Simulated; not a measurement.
# TiK2, PBE: a self-consistent calculation at fixed positions

Program: an electronic-structure code (development build), plane waves with its own PAW datasets. The system is an isolated atom, molecule or cluster in a periodic box.

## Input

Lengths are in Å, energies in eV and positions fractional. Keys for the starting density, mixing and convergence are left out.

```yaml
crystal:
  lattice:
    - [18.334532, 0.0, 0.0]
    - [0.0, 18.334532, 0.0]
    - [0.0, 0.0, 18.334532]
  atoms:
    - { symbol: Ti, position: [0.5, 0.5, 0.5], spin: 1 }
    - { symbol: K, position: [0.39571719, 0.39571719, 0.406693624] }
    - { symbol: K, position: [0.5, 0.5, 0.320051989] }
kpoints:
  mp_grid: { grid: [1, 1, 1], shift: [0.0, 0.0, 0.0] }
magnetization:
  spin_polarized: true
scf:
  occupations: { method: fermi_dirac }
hamiltonian:
  pseudopotentials: { kind: paw }
  xc: pbe
basis:
  ecutwfc: 420
```

## Result

- Free energy: -5569.1991 eV per cell, -1856.3997 eV per atom (its zero depends on the PAW datasets)
- Energy extrapolated to zero smearing: -5569.1333 eV per cell
- Valence electrons: 30
- k-points at the start of the run: 1
- Spin: collinear
- Total spin moment of the cell: about 4.0 μB

Electrons near each atom are the smooth valence density's integral over a sphere (radii in Å: Ti 1.40, K 1.40). The spheres may overlap, only waves up to 11 Å⁻¹ are summed, and the values aren't ionic charges. The spin moments are the program's own, from other spheres that don't overlap.

| Atom | Electrons | Spin moment, μB |
|---|---|---|
| Ti 1 | 10.58 | 2.35 |
| K 2 | 7.84 | 0.06 |
| K 3 | 7.83 | 0.06 |

Long-wave Fourier components of the smooth valence density, as its integral over the cell times exp(-iG·r), in electrons:

| h k l | d, Å | Re | Im |
|---|---|---|---|
| 0 0 1 | 18.334 | -22.9 | -12.7 |
| 0 1 0 | 18.334 | -27.6 | -5.33 |
| 1 0 0 | 18.334 | -27.6 | -5.33 |
| 0 1 1 | 12.964 | 18.1 | 15.7 |
| 0 1 -1 | 12.964 | 23.9 | -7.19 |
| 1 0 1 | 12.964 | 18.1 | 15.7 |
| 1 0 -1 | 12.964 | 23.9 | -7.19 |
| 1 1 0 | 12.964 | 22.5 | 8.35 |
| 1 -1 0 | 12.964 | 28.7 | 0.00 |
| 1 1 1 | 10.585 | -12.4 | -15.4 |
| 1 1 -1 | 10.585 | -21.6 | 2.07 |
| 1 -1 1 | 10.585 | -22.0 | -12.2 |
| 1 -1 -1 | 10.585 | -22.0 | 12.2 |
| 0 0 2 | 9.167 | 9.28 | 13.9 |

This state isn't known to be the ground state.
